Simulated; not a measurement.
# C2H4, B3LYP: a self-consistent calculation at fixed positions

Program: an electronic-structure code (development build), plane waves with its own PAW datasets. The system is an isolated atom, molecule or cluster in a periodic box.

## Input

Lengths are in Å, energies in eV and positions fractional. Keys for the starting density, mixing and convergence are left out.

```yaml
crystal:
  lattice:
    - [12.813558, 0.0, 0.0]
    - [0.0, 11.078469, 0.0]
    - [0.0, 0.0, 13.1135]
  atoms:
    - { symbol: C, position: [0.47849437, 0.499194212, 0.540963501] }
    - { symbol: C, position: [0.523677133, 0.49413939, 0.462357886] }
    - { symbol: H, position: [0.396436893, 0.5414739, 0.53883208] }
    - { symbol: H, position: [0.514485596, 0.475871591, 0.612630695] }
    - { symbol: H, position: [0.495076457, 0.515014183, 0.387369305] }
    - { symbol: H, position: [0.603563107, 0.4585261, 0.459519456] }
kpoints:
  mp_grid: { grid: [1, 1, 1], shift: [0, 0, 0] }
magnetization:
  spin_polarized: false
scf:
  occupations: { method: fixed }
hamiltonian:
  pseudopotentials: { kind: paw }
  xc: b3lyp
basis:
  ecutwfc: 420
```

## Result

- Free energy: -567.8046 eV per cell, -94.6341 eV per atom (its zero depends on the PAW datasets)
- Valence electrons: 12
- k-points at the start of the run: 1
- Spin: not polarised

Electrons near each atom are the smooth valence density's integral over a sphere (radii in Å: C 1.06, H 0.66). The spheres may overlap, only waves up to 11 Å⁻¹ are summed, and the values aren't ionic charges.

| Atom | Electrons |
|---|---|
| C 1 | 4.87 |
| C 2 | 4.94 |
| H 3 | 0.81 |
| H 4 | 0.89 |
| H 5 | 0.90 |
| H 6 | 0.87 |

Long-wave Fourier components of the smooth valence density, as its integral over the cell times exp(-iG·r), in electrons:

| h k l | d, Å | Re | Im |
|---|---|---|---|
| 0 0 1 | 13.114 | -10.9 | 0.07 |
| 1 0 0 | 12.814 | -11.2 | 0.10 |
| 0 1 0 | 11.079 | -11.4 | -0.22 |
| 1 0 1 | 9.165 | 10.7 | -0.16 |
| 1 0 -1 | 9.165 | 9.73 | -0.02 |
| 0 1 1 | 8.463 | 10.4 | 0.13 |
| 0 1 -1 | 8.463 | 10.5 | 0.26 |
| 1 1 0 | 8.380 | 11.0 | 0.11 |
| 1 -1 0 | 8.380 | 10.4 | -0.31 |
| 1 1 1 | 7.062 | -10.5 | -0.04 |
| 1 1 -1 | 7.062 | -9.54 | -0.16 |
| 1 -1 1 | 7.062 | -9.91 | 0.34 |
| 1 -1 -1 | 7.062 | -9.03 | 0.21 |
| 0 0 2 | 6.557 | 8.25 | -0.12 |

This state isn't known to be the ground state.
